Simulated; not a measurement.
# P2Fe2Se7Rb2, r2SCAN: a self-consistent calculation at fixed positions

Program: an electronic-structure code (development build), plane waves with its own PAW datasets. The cell is a stack of two films. It was generated, and needn't be a real material.

## Input

Lengths are in Å, energies in eV and positions fractional. Keys for the starting density, mixing and convergence are left out.

```yaml
crystal:
  lattice:
    - [6.020245, -0.028927, -0.006468]
    - [-3.035174, 5.279814, -0.021478]
    - [-0.013216, -0.058307, 12.300193]
  atoms:
    - { symbol: P, position: [0.150324, 0.802479, 0.397053] }
    - { symbol: Fe, position: [0.439119, 0.428528, 0.31643] }
    - { symbol: Fe, position: [0.807656, 0.126733, 0.297432] }
    - { symbol: Se, position: [0.183585, 0.408194, 0.462895] }
    - { symbol: Se, position: [0.5203, 0.092978, 0.427411] }
    - { symbol: Se, position: [0.761727, 0.760204, 0.442566] }
    - { symbol: P, position: [0.144304, 0.784798, 0.196443] }
    - { symbol: Se, position: [0.092911, 0.086347, 0.139356] }
    - { symbol: Se, position: [0.81615, 0.43036, 0.136348] }
    - { symbol: Se, position: [0.473264, 0.836283, 0.129057] }
    - { symbol: Se, position: [0.5952, 0.414986, 0.781733] }
    - { symbol: Rb, position: [0.334339, 0.779217, 0.857884] }
    - { symbol: Rb, position: [0.020243, 0.145124, 0.707053] }
kpoints:
  mp_grid: { grid: [4, 4, 2], shift: [0.0, 0.5, 0.0] }
magnetization:
  spin_polarized: false
scf:
  occupations: { method: fermi_dirac }
  lower_state_search: "off"
hamiltonian:
  pseudopotentials: { kind: paw }
  xc: r2scan
basis:
  ecutwfc: 500
```

## Result

- Free energy: -55392.3065 eV per cell, -4260.9467 eV per atom (its zero depends on the PAW datasets)
- Energy extrapolated to zero smearing: -55392.1908 eV per cell
- Valence electrons: 172
- k-points at the start of the run: 16
- Spin: not polarised

Electrons near each atom are the smooth valence density's integral over a sphere (radii in Å: P 1.39, Fe 1.40, Se 1.40, Rb 1.40). The spheres may overlap, only waves up to 11 Å⁻¹ are summed, and the values aren't ionic charges.

| Atom | Electrons |
|---|---|
| P 1 | 4.79 |
| Fe 2 | 15.26 |
| Fe 3 | 15.34 |
| Se 4 | 14.96 |
| Se 5 | 15.34 |
| Se 6 | 15.03 |
| P 7 | 5.33 |
| Se 8 | 15.16 |
| Se 9 | 15.08 |
| Se 10 | 15.28 |
| Se 11 | 14.91 |
| Rb 12 | 7.44 |
| Rb 13 | 7.47 |

Long-wave Fourier components of the smooth valence density, as its integral over the cell times exp(-iG·r), in electrons:

| h k l | d, Å | Re | Im |
|---|---|---|---|
| 0 0 1 | 12.300 | -19.7 | -57.3 |
| 0 0 2 | 6.150 | -17.9 | 13.7 |
| 0 1 0 | 5.265 | -0.81 | -18.2 |
| 1 -1 0 | 5.248 | 6.50 | 8.63 |
| 1 0 0 | 5.205 | -16.1 | 9.61 |
| 0 1 -1 | 4.857 | 7.92 | 22.5 |
| 1 -1 1 | 4.832 | -0.51 | -5.78 |
| 0 1 1 | 4.824 | -1.48 | -4.81 |
| 1 -1 -1 | 4.822 | -29.0 | -16.4 |
| 1 0 -1 | 4.805 | -1.32 | 0.05 |
| 1 0 1 | 4.782 | 9.95 | -5.07 |
| 0 0 3 | 4.100 | -36.8 | -54.5 |
| 0 1 -2 | 4.018 | 1.09 | 29.1 |
| 1 -1 2 | 3.998 | -7.44 | 13.8 |

This state isn't known to be the ground state.
